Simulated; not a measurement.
# Na5SCoO2, r2SCAN +U: a self-consistent calculation at fixed positions

Program: an electronic-structure code (development build), plane waves with its own PAW datasets. The cell is strained, with displaced atoms. It was generated, and needn't be a real material.

## Input

Lengths are in Å, energies in eV and positions fractional. Keys for the starting density, mixing and convergence are left out.

```yaml
crystal:
  lattice:
    - [4.567657, -0.011423, -0.004616]
    - [-0.011423, 4.573065, -0.003458]
    - [-0.008087, -0.006059, 8.035893]
  atoms:
    - { symbol: Na, position: [0.007495, 0.07098, 0.486838] }
    - { symbol: S, position: [0.520675, 0.433705, 0.490841] }
    - { symbol: Na, position: [0.02312, 0.541992, 0.287156] }
    - { symbol: Na, position: [0.491787, 0.032399, 0.257225] }
    - { symbol: Na, position: [0.050617, 0.542138, 0.75578] }
    - { symbol: Na, position: [0.537434, 0.943097, 0.751223] }
    - { symbol: Co, position: [0.045067, 0.997524, 0.993516] }
    - { symbol: O, position: [0.027952, 0.963872, 0.216967] }
    - { symbol: O, position: [0.950616, 0.003494, 0.786266] }
kpoints:
  mp_grid: { grid: [4, 4, 3], shift: [0.0, 0.5, 0.5] }
magnetization:
  spin_polarized: true
scf:
  occupations: { method: fermi_dirac }
hamiltonian:
  pseudopotentials: { kind: paw }
  xc: r2scan
  hubbard:
    projectors: all-electron-ortho-atomic
    sites: [{ species: Co, l: d, u: 3.49, j: 0.75 }]
basis:
  ecutwfc: 500
```

## Result

- Free energy: -14621.8268 eV per cell, -1624.6474 eV per atom (its zero depends on the PAW datasets)
- Energy extrapolated to zero smearing: -14621.8268 eV per cell
- Valence electrons: 80
- k-points at the start of the run: 24
- Spin: collinear
- Total spin moment of the cell: about 2.0 μB

Electrons near each atom are the smooth valence density's integral over a sphere (radii in Å: Na 1.40, S 1.32, Co 1.39, O 0.95). The spheres may overlap, only waves up to 11 Å⁻¹ are summed, and the values aren't ionic charges. The spin moments are the program's own, from other spheres that don't overlap.

| Atom | Electrons | Spin moment, μB |
|---|---|---|
| Na 1 | 8.41 | 0.00 |
| S 2 | 5.32 | 0.00 |
| Na 3 | 8.54 | 0.00 |
| Na 4 | 8.45 | 0.00 |
| Na 5 | 8.38 | 0.00 |
| Na 6 | 8.61 | 0.00 |
| Co 7 | 17.29 | 1.66 |
| O 8 | 5.73 | 0.04 |
| O 9 | 5.78 | 0.05 |

Eigenvalues of the Hubbard occupation matrices (spin up; spin down):

- Co 7 3d: 0.76 0.99 0.99 1.00 1.00; 0.06 0.07 0.69 0.98 0.98

Long-wave Fourier components of the smooth valence density, as its integral over the cell times exp(-iG·r), in electrons:

| h k l | d, Å | Re | Im |
|---|---|---|---|
| 0 0 1 | 8.036 | 2.79 | -0.18 |
| 0 1 0 | 4.573 | 28.4 | 1.32 |
| 1 0 0 | 4.568 | 27.8 | -5.30 |
| 0 0 2 | 4.018 | -13.0 | 7.68 |
| 0 1 -1 | 3.977 | 17.7 | 5.10 |
| 1 0 -1 | 3.974 | 14.4 | -3.85 |
| 0 1 1 | 3.972 | 11.3 | 4.82 |
| 1 0 1 | 3.967 | 8.05 | -3.70 |
| 1 -1 0 | 3.240 | 4.27 | -1.45 |
| 1 1 0 | 3.224 | 5.21 | 2.52 |
| 0 1 -2 | 3.021 | 6.85 | -8.20 |
| 1 0 -2 | 3.020 | 8.65 | -6.93 |
| 0 1 2 | 3.016 | 7.30 | -9.64 |
| 1 0 2 | 3.014 | 8.63 | 2.31 |

This state isn't known to be the ground state.
